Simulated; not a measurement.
# Be2P, r2SCAN: a self-consistent calculation at fixed positions

Program: an electronic-structure code (development build), plane waves with its own PAW datasets. The cell is a known structure type with other elements put in, then strained and with its atoms displaced. It was generated, and needn't be a real material.

## Input

Lengths are in Å, energies in eV and positions fractional. Keys for the starting density, mixing and convergence are left out.

```yaml
crystal:
  lattice:
    - [0.035881, 2.47053, 2.486389]
    - [2.391617, 0.101794, 2.420476]
    - [2.509935, 2.522936, -0.016525]
  atoms:
    - { symbol: Be, position: [0.24243, 0.261886, 0.247081] }
    - { symbol: Be, position: [0.757669, 0.754942, 0.766697] }
    - { symbol: P, position: [0.977281, 0.019769, 0.004438] }
kpoints:
  mp_grid: { grid: [6, 7, 6], shift: [0.5, 0.5, 0.0] }
magnetization:
  spin_polarized: false
scf:
  occupations: { method: cold, width: 0.0516 }
  lower_state_search: "off"
hamiltonian:
  pseudopotentials: { kind: paw }
  xc: r2scan
basis:
  ecutwfc: 500
```

## Result

- Free energy: -944.7514 eV per cell, -314.9171 eV per atom (its zero depends on the PAW datasets)
- Energy extrapolated to zero smearing: -944.7514 eV per cell
- Valence electrons: 9
- k-points at the start of the run: 126
- Spin: not polarised

Electrons near each atom are the smooth valence density's integral over a sphere (radii in Å: Be 1.31, P 1.39). The spheres may overlap, only waves up to 11 Å⁻¹ are summed, and the values aren't ionic charges.

| Atom | Electrons |
|---|---|
| Be 1 | 2.69 |
| Be 2 | 2.71 |
| P 3 | 5.40 |

Long-wave Fourier components of the smooth valence density, as its integral over the cell times exp(-iG·r), in electrons:

| h k l | d, Å | Re | Im |
|---|---|---|---|
| 0 0 1 | 2.897 | 1.79 | -0.05 |
| 1 1 1 | 2.870 | 1.54 | 0.01 |
| 1 0 0 | 2.814 | 1.63 | 0.25 |
| 0 1 0 | 2.714 | 1.40 | -0.19 |
| 1 1 0 | 2.460 | 0.41 | 0.07 |
| 1 0 1 | 2.442 | 0.44 | 0.18 |
| 0 1 1 | 2.428 | 0.42 | -0.11 |
| 1 1 2 | 1.779 | -0.02 | 0.00 |
| 1 0 -1 | 1.759 | -0.03 | -0.01 |
| 2 1 1 | 1.752 | -0.05 | 0.00 |
| 0 1 -1 | 1.714 | -0.15 | 0.01 |
| 1 2 1 | 1.699 | -0.18 | 0.03 |
| 1 -1 0 | 1.669 | -0.26 | -0.04 |
| 0 1 2 | 1.504 | -0.23 | 0.03 |

This state isn't known to be the ground state.
